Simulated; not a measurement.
# CdSe, PBE: a self-consistent calculation at fixed positions

Program: an electronic-structure code (development build), plane waves with its own PAW datasets. The cell is a known structure type with other elements put in, at an estimated volume. It was generated, and needn't be a real material.

## Input

Lengths are in Å, energies in eV and positions fractional. Keys for the starting density, mixing and convergence are left out.

```yaml
crystal:
  lattice:
    - [0.0, 2.928182, 2.928182]
    - [2.928182, 0.0, 2.928182]
    - [2.928182, 2.928182, 0.0]
  atoms:
    - { symbol: Cd, position: [0.0, 0.0, 0.0] }
    - { symbol: Se, position: [0.5, 0.5, 0.5] }
kpoints:
  mp_grid: { grid: [5, 5, 5], shift: [0.0, 0.0, 0.0] }
magnetization:
  spin_polarized: false
scf:
  occupations: { method: gaussian, width: 0.0337 }
  lower_state_search: "off"
hamiltonian:
  pseudopotentials: { kind: paw }
  xc: pbe
basis:
  ecutwfc: 420
```

## Result

- Free energy: -13724.4351 eV per cell, -6862.2176 eV per atom (its zero depends on the PAW datasets)
- Energy extrapolated to zero smearing: -13724.4346 eV per cell
- Valence electrons: 36
- k-points at the start of the run: 10
- Spin: not polarised

Electrons near each atom are the smooth valence density's integral over a sphere (radii in Å: Cd 1.40, Se 1.40). The spheres may overlap, only waves up to 11 Å⁻¹ are summed, and the values aren't ionic charges.

| Atom | Electrons |
|---|---|
| Cd 1 | 18.54 |
| Se 2 | 14.96 |

Long-wave Fourier components of the smooth valence density, as its integral over the cell times exp(-iG·r), in electrons:

| h k l | d, Å | Re | Im |
|---|---|---|---|
| 0 0 1 | 3.381 | 2.70 | 0.00 |
| 0 1 0 | 3.381 | 2.70 | 0.00 |
| 1 0 0 | 3.381 | 2.70 | 0.00 |
| 1 1 1 | 3.381 | 2.70 | 0.00 |
| 0 1 1 | 2.928 | 23.9 | 0.00 |
| 1 0 1 | 2.928 | 23.9 | 0.00 |
| 1 1 0 | 2.928 | 23.9 | 0.00 |
| 0 1 -1 | 2.071 | 17.7 | 0.00 |
| 1 0 -1 | 2.071 | 17.7 | 0.00 |
| 1 1 2 | 2.071 | 17.7 | 0.00 |
| 1 2 1 | 2.071 | 17.7 | 0.00 |
| 1 -1 0 | 2.071 | 17.7 | 0.00 |
| 2 1 1 | 2.071 | 17.7 | 0.00 |
| 0 1 2 | 1.766 | 1.07 | 0.00 |

This state isn't known to be the ground state.
